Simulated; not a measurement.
# P2Ag2K4, PBE: a self-consistent calculation at fixed positions

Program: an electronic-structure code (development build), plane waves with its own PAW datasets. The cell is strained, with displaced atoms. It was generated, and needn't be a real material.

## Input

Lengths are in Å, energies in eV and positions fractional. Keys for the starting density, mixing and convergence are left out.

```yaml
crystal:
  lattice:
    - [4.769494, 3.726436, -0.033666]
    - [4.870688, -3.8555, -0.081899]
    - [0.070237, -0.037388, -5.888562]
  atoms:
    - { symbol: P, position: [0.261454, 0.756459, 0.768689] }
    - { symbol: P, position: [0.761628, 0.230128, 0.243438] }
    - { symbol: Ag, position: [0.487619, 0.512725, 0.000351] }
    - { symbol: Ag, position: [0.498149, 0.499772, 0.46527] }
    - { symbol: K, position: [0.709261, 0.962035, 0.76006] }
    - { symbol: K, position: [0.312569, 0.051817, 0.261739] }
    - { symbol: K, position: [0.935884, 0.718448, 0.246824] }
    - { symbol: K, position: [0.013532, 0.298024, 0.749659] }
kpoints:
  mp_grid: { grid: [3, 3, 3], shift: [0.0, 0.0, 0.5] }
magnetization:
  spin_polarized: false
scf:
  occupations: { method: fermi_dirac }
  lower_state_search: "off"
hamiltonian:
  pseudopotentials: { kind: paw }
  xc: pbe
basis:
  ecutwfc: 420
```

## Result

- Free energy: -22846.0054 eV per cell, -2855.7507 eV per atom (its zero depends on the PAW datasets)
- Energy extrapolated to zero smearing: -22846.0053 eV per cell
- Valence electrons: 84
- k-points at the start of the run: 14
- Spin: not polarised

Electrons near each atom are the smooth valence density's integral over a sphere (radii in Å: P 1.39, Ag 1.40, K 1.40). The spheres may overlap, only waves up to 11 Å⁻¹ are summed, and the values aren't ionic charges.

| Atom | Electrons |
|---|---|
| P 1 | 4.57 |
| P 2 | 4.49 |
| Ag 3 | 18.27 |
| Ag 4 | 18.13 |
| K 5 | 7.87 |
| K 6 | 7.87 |
| K 7 | 7.87 |
| K 8 | 7.86 |

Long-wave Fourier components of the smooth valence density, as the integral over the cell of the density times exp(-iG·r), in electrons:

| h k l | d, Å | Re | Im |
|---|---|---|---|
| 0 1 0 | 6.035 | -22.6 | 0.90 |
| 0 0 1 | 5.887 | 1.10 | -3.75 |
| 1 0 0 | 5.882 | -24.3 | 1.10 |
| 1 1 0 | 4.818 | 25.1 | 0.13 |
| 0 1 1 | 4.267 | 2.12 | 4.48 |
| 1 0 1 | 4.171 | -2.89 | 3.82 |
| 0 1 -1 | 4.163 | -2.89 | -0.72 |
| 1 0 -1 | 4.151 | 2.65 | -4.55 |
| 1 -1 0 | 3.790 | 22.6 | 3.11 |
| 1 1 1 | 3.772 | 2.01 | -0.43 |
| 1 1 -1 | 3.686 | -0.41 | 1.49 |
| 1 -1 -1 | 3.204 | 20.4 | 7.46 |
| 1 -1 1 | 3.169 | -20.5 | -2.24 |
| 0 2 0 | 3.018 | 21.3 | -2.14 |

This state isn't known to be the ground state.
